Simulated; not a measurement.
# AsSbO4, RPBE with spin-orbit coupling: a self-consistent calculation at fixed positions

Program: an electronic-structure code (development build), plane waves with its own PAW datasets. The cell is a known structure type with other elements put in, then strained and with its atoms displaced. It was generated, and needn't be a real material.

## Input

Lengths are in Å, energies in eV and positions fractional. Keys for the starting density, mixing and convergence are left out.

```yaml
crystal:
  lattice:
    - [-0.005641, 4.984307, 0.038751]
    - [5.054515, -0.005641, 0.008054]
    - [2.518298, 2.459796, -3.699104]
  atoms:
    - { symbol: As, position: [0.996598, 0.003645, 0.988881] }
    - { symbol: Sb, position: [0.729014, 0.253928, 0.509346] }
    - { symbol: O, position: [0.40661, 0.301145, 0.721444] }
    - { symbol: O, position: [0.692903, 0.122258, 0.274891] }
    - { symbol: O, position: [0.864286, 0.981916, 0.726908] }
    - { symbol: O, position: [0.020912, 0.611696, 0.271213] }
kpoints:
  mp_grid: { grid: [4, 4, 5], shift: [0.5, 0.0, 0.0] }
magnetization:
  noncollinear: true
  spin_orbit: true
scf:
  occupations: { method: fermi_dirac, width: 0.0237 }
hamiltonian:
  pseudopotentials: { kind: paw_fr }
  xc: rpbe
basis:
  ecutwfc: 420
```

## Result

- Free energy: -13622.5617 eV per cell, -2270.4270 eV per atom (its zero depends on the PAW datasets)
- Energy extrapolated to zero smearing: -13622.5617 eV per cell
- Valence electrons: 54
- k-points at the start of the run: 40
- Spin: spinor wavefunctions, with every site's spin moment under 0.01 μB

Electrons near each atom are the smooth valence density's integral over a sphere (radii in Å: As 1.40, Sb 1.40, O 0.95). The spheres may overlap, only waves up to 11 Å⁻¹ are summed, and the values aren't ionic charges.

| Atom | Electrons |
|---|---|
| As 1 | 15.15 |
| Sb 2 | 16.73 |
| O 3 | 6.18 |
| O 4 | 5.96 |
| O 5 | 6.04 |
| O 6 | 5.94 |

Long-wave Fourier components of the smooth valence density, as its integral over the cell times exp(-iG·r), in electrons:

| h k l | d, Å | Re | Im |
|---|---|---|---|
| 0 1 0 | 4.188 | 14.7 | -15.7 |
| 0 1 1 | 4.175 | 16.1 | 15.9 |
| 1 0 0 | 4.172 | 12.6 | 16.1 |
| 1 0 1 | 4.112 | 15.3 | -14.5 |
| 0 0 1 | 3.722 | -2.18 | 1.38 |
| 1 -1 0 | 3.553 | 0.09 | -1.32 |
| 1 1 1 | 3.545 | 0.39 | 0.45 |
| 1 1 0 | 2.584 | 16.8 | 14.9 |
| 1 -1 -1 | 2.582 | 17.2 | -11.8 |
| 1 -1 1 | 2.559 | 15.8 | 15.0 |
| 1 1 2 | 2.550 | 16.8 | -12.7 |
| 0 2 1 | 2.527 | 5.22 | -0.16 |
| 2 0 1 | 2.492 | 4.80 | 1.96 |
| 1 0 -1 | 2.235 | 7.06 | -4.67 |

This state isn't known to be the ground state.
